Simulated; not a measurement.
# Cu2I2, a composed functional: a self-consistent calculation at fixed positions

Program: an electronic-structure code (development build), plane waves with its own PAW datasets. The cell is strained, with displaced atoms. It was generated, and needn't be a real material.

## Input

Lengths are in Å, energies in eV and positions fractional. Keys for the starting density, mixing and convergence are left out.

```yaml
crystal:
  lattice:
    - [-2.753733, -0.052577, 2.986124]
    - [2.956797, -0.062094, 3.189189]
    - [-0.009517, 6.226572, -0.11467]
  atoms:
    - { symbol: Cu, position: [0.01641, 0.459019, 0.21873] }
    - { symbol: Cu, position: [0.451679, 0.019084, 0.760574] }
    - { symbol: I, position: [0.974853, 0.034159, 0.02016] }
    - { symbol: I, position: [0.431786, 0.461103, 0.465438] }
kpoints:
  mp_grid: { grid: [3, 3, 2], shift: [0, 0, 0] }
magnetization:
  spin_polarized: false
scf:
  occupations: { method: fermi_dirac }
hamiltonian:
  pseudopotentials: { kind: paw }
  xc: { exchange: pbe, correlation: pbe, exx: { coeff: 0.361 } }
basis:
  ecutwfc: 420
```

## Result

The hybrid ran on the mesh above. Its free energy and density were then corrected to a 5×4×3 mesh, by adding the change that a PBE run showed between the two meshes.

- Free energy: -28285.2323 eV per cell, -7071.3081 eV per atom (its zero depends on the PAW datasets)
- Valence electrons: 72
- k-points at the start of the run: 10
- Spin: not polarised

Electrons near each atom are the smooth valence density's integral over a sphere (radii in Å: Cu 1.40, I 1.40). The spheres may overlap, only waves up to 11 Å⁻¹ are summed, and the values aren't ionic charges.

| Atom | Electrons |
|---|---|
| Cu 1 | 19.03 |
| Cu 2 | 18.34 |
| I 3 | 15.34 |
| I 4 | 15.26 |

Long-wave Fourier components of the smooth valence density, as its integral over the cell times exp(-iG·r), in electrons:

| h k l | d, Å | Re | Im |
|---|---|---|---|
| 0 0 1 | 6.223 | 4.81 | -4.75 |
| 0 1 0 | 4.335 | 0.51 | -12.1 |
| 1 0 0 | 4.049 | 1.62 | -9.81 |
| 0 1 -1 | 3.603 | 23.4 | -32.1 |
| 0 1 1 | 3.513 | 17.1 | 30.5 |
| 1 0 -1 | 3.430 | 20.7 | 34.7 |
| 1 0 1 | 3.358 | 24.9 | -23.1 |
| 0 0 2 | 3.112 | -8.91 | -1.90 |
| 1 1 0 | 3.080 | -10.8 | 0.88 |
| 1 -1 0 | 2.850 | -7.97 | 4.50 |
| 1 1 -1 | 2.802 | -3.16 | -3.95 |
| 1 1 1 | 2.721 | 0.08 | -9.66 |
| 1 -1 1 | 2.593 | 7.50 | -0.64 |
| 1 -1 -1 | 2.590 | -14.8 | 5.00 |

This state isn't known to be the ground state.
